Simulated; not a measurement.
# CdNb3, r2SCAN: a self-consistent calculation at fixed positions

Program: an electronic-structure code (development build), plane waves with its own PAW datasets. The cell is a known structure type with other elements put in, then strained and with its atoms displaced. It was generated, and needn't be a real material.

## Input

Lengths are in Å, energies in eV and positions fractional. Keys for the starting density, mixing and convergence are left out.

```yaml
crystal:
  lattice:
    - [5.354626, 0.00065, -8.4e-05]
    - [0.00065, 5.343906, 0.013242]
    - [-8.4e-05, 0.013242, 5.344325]
  atoms:
    - { symbol: Cd, position: [0.023696, 0.036655, 0.946023] }
    - { symbol: Nb, position: [0.579904, 0.953544, 0.418443] }
    - { symbol: Nb, position: [0.951429, 0.550942, 0.500235] }
    - { symbol: Nb, position: [0.487473, 0.429955, 0.895537] }
kpoints:
  mp_grid: { grid: [4, 4, 4], shift: [0.5, 0.0, 0.0] }
magnetization:
  spin_polarized: false
scf:
  occupations: { method: methfessel_paxton, width: 0.0452 }
  lower_state_search: "off"
hamiltonian:
  pseudopotentials: { kind: paw }
  xc: r2scan
basis:
  ecutwfc: 500
```

## Result

- Free energy: -21947.9100 eV per cell, -5486.9775 eV per atom (its zero depends on the PAW datasets)
- Energy extrapolated to zero smearing: -21947.9101 eV per cell
- Valence electrons: 59
- k-points at the start of the run: 32
- Spin: not polarised

Electrons near each atom are the smooth valence density's integral over a sphere (radii in Å: Cd 1.40, Nb 1.40). The spheres may overlap, only waves up to 11 Å⁻¹ are summed, and the values aren't ionic charges.

| Atom | Electrons |
|---|---|
| Cd 1 | 18.51 |
| Nb 2 | 10.75 |
| Nb 3 | 10.78 |
| Nb 4 | 10.72 |

Long-wave Fourier components of the smooth valence density, as its integral over the cell times exp(-iG·r), in electrons:

| h k l | d, Å | Re | Im |
|---|---|---|---|
| 1 0 0 | 5.355 | 7.77 | 4.78 |
| 0 0 1 | 5.344 | 5.25 | 7.14 |
| 0 1 0 | 5.344 | 7.75 | -2.11 |
| 0 1 1 | 3.788 | 13.8 | -14.4 |
| 1 1 0 | 3.783 | 5.11 | 0.24 |
| 1 0 -1 | 3.783 | 3.17 | -12.3 |
| 1 0 1 | 3.783 | 9.44 | -5.18 |
| 1 -1 0 | 3.782 | 10.8 | -0.71 |
| 0 1 -1 | 3.769 | 4.68 | -7.28 |
| 1 1 1 | 3.093 | 29.7 | 7.57 |
| 1 -1 -1 | 3.092 | 23.9 | -11.8 |
| 1 1 -1 | 3.083 | 28.9 | -14.5 |
| 1 -1 1 | 3.082 | 30.8 | 9.57 |
| 2 0 0 | 2.677 | 25.3 | -4.35 |

This state isn't known to be the ground state.
